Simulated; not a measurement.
# Cl12Ga4, r2SCAN: a self-consistent calculation at fixed positions

Program: an electronic-structure code (development build), plane waves with its own PAW datasets. The cell is a slab in vacuum. It was generated, and needn't be a real material.

## Input

Lengths are in Å, energies in eV and positions fractional. Keys for the starting density, mixing and convergence are left out.

```yaml
crystal:
  lattice:
    - [6.579642, 0.0, 0.0]
    - [0.278015, -9.449937, 0.0]
    - [0.0, 0.0, 19.167539]
  atoms:
    - { symbol: Cl, position: [0.358876, 0.645642, 0.133452] }
    - { symbol: Cl, position: [0.845281, 0.160558, 0.308876] }
    - { symbol: Cl, position: [0.127978, 0.875953, 0.047815] }
    - { symbol: Cl, position: [0.616974, 0.388996, 0.225861] }
    - { symbol: Cl, position: [0.620764, 0.941631, 0.087146] }
    - { symbol: Cl, position: [0.108593, 0.457299, 0.264308] }
    - { symbol: Cl, position: [0.864073, 0.573874, 0.091735] }
    - { symbol: Cl, position: [0.357219, 0.087864, 0.270317] }
    - { symbol: Cl, position: [0.998268, 0.195057, 0.129915] }
    - { symbol: Cl, position: [0.49006, 0.711261, 0.306798] }
    - { symbol: Cl, position: [0.488557, 0.320946, 0.045847] }
    - { symbol: Cl, position: [0.975921, 0.828295, 0.226823] }
    - { symbol: Ga, position: [0.438364, 0.790185, 0.045992] }
    - { symbol: Ga, position: [0.934833, 0.302574, 0.224196] }
    - { symbol: Ga, position: [0.055205, 0.723141, 0.13299] }
    - { symbol: Ga, position: [0.525742, 0.238639, 0.307726] }
kpoints:
  mp_grid: { grid: [3, 2, 1], shift: [0.0, 0.5, 0.0] }
magnetization:
  spin_polarized: false
scf:
  occupations: { method: fermi_dirac }
  lower_state_search: "off"
hamiltonian:
  pseudopotentials: { kind: paw }
  xc: r2scan
basis:
  ecutwfc: 500
```

## Result

- Free energy: -28174.9469 eV per cell, -1760.9342 eV per atom (its zero depends on the PAW datasets)
- Energy extrapolated to zero smearing: -28174.7217 eV per cell
- Valence electrons: 136
- k-points at the start of the run: 3
- Spin: not polarised

Electrons near each atom are the smooth valence density's integral over a sphere (radii in Å: Cl 1.28, Ga 1.40). The spheres may overlap, only waves up to 11 Å⁻¹ are summed, and the values aren't ionic charges.

| Atom | Electrons |
|---|---|
| Cl 1 | 6.35 |
| Cl 2 | 6.33 |
| Cl 3 | 6.32 |
| Cl 4 | 6.30 |
| Cl 5 | 6.27 |
| Cl 6 | 6.33 |
| Cl 7 | 6.30 |
| Cl 8 | 6.34 |
| Cl 9 | 6.25 |
| Cl 10 | 6.03 |
| Cl 11 | 6.02 |
| Cl 12 | 6.25 |
| Ga 13 | 12.35 |
| Ga 14 | 12.76 |
| Ga 15 | 12.78 |
| Ga 16 | 12.49 |

Long-wave Fourier components of the smooth valence density, as its integral over the cell times exp(-iG·r), in electrons:

| h k l | d, Å | Re | Im |
|---|---|---|---|
| 0 0 1 | 19.168 | 48.2 | -99.4 |
| 0 0 2 | 9.584 | -31.4 | -39.2 |
| 0 1 0 | 9.450 | -2.72 | 0.39 |
| 0 1 1 | 8.476 | -10.7 | 29.3 |
| 0 1 -1 | 8.476 | 11.2 | 18.6 |
| 0 1 2 | 6.729 | 34.1 | 35.1 |
| 0 1 -2 | 6.729 | -16.8 | 25.9 |
| 1 0 0 | 6.577 | -1.01 | -1.44 |
| 0 0 3 | 6.389 | 9.25 | -0.93 |
| 1 0 1 | 6.221 | 5.85 | -12.5 |
| 1 0 -1 | 6.221 | 0.61 | -1.25 |
| 1 1 0 | 5.474 | 14.4 | -0.52 |
| 1 0 2 | 5.423 | -18.4 | -26.6 |
| 1 0 -2 | 5.423 | -8.34 | 10.2 |

This state isn't known to be the ground state.
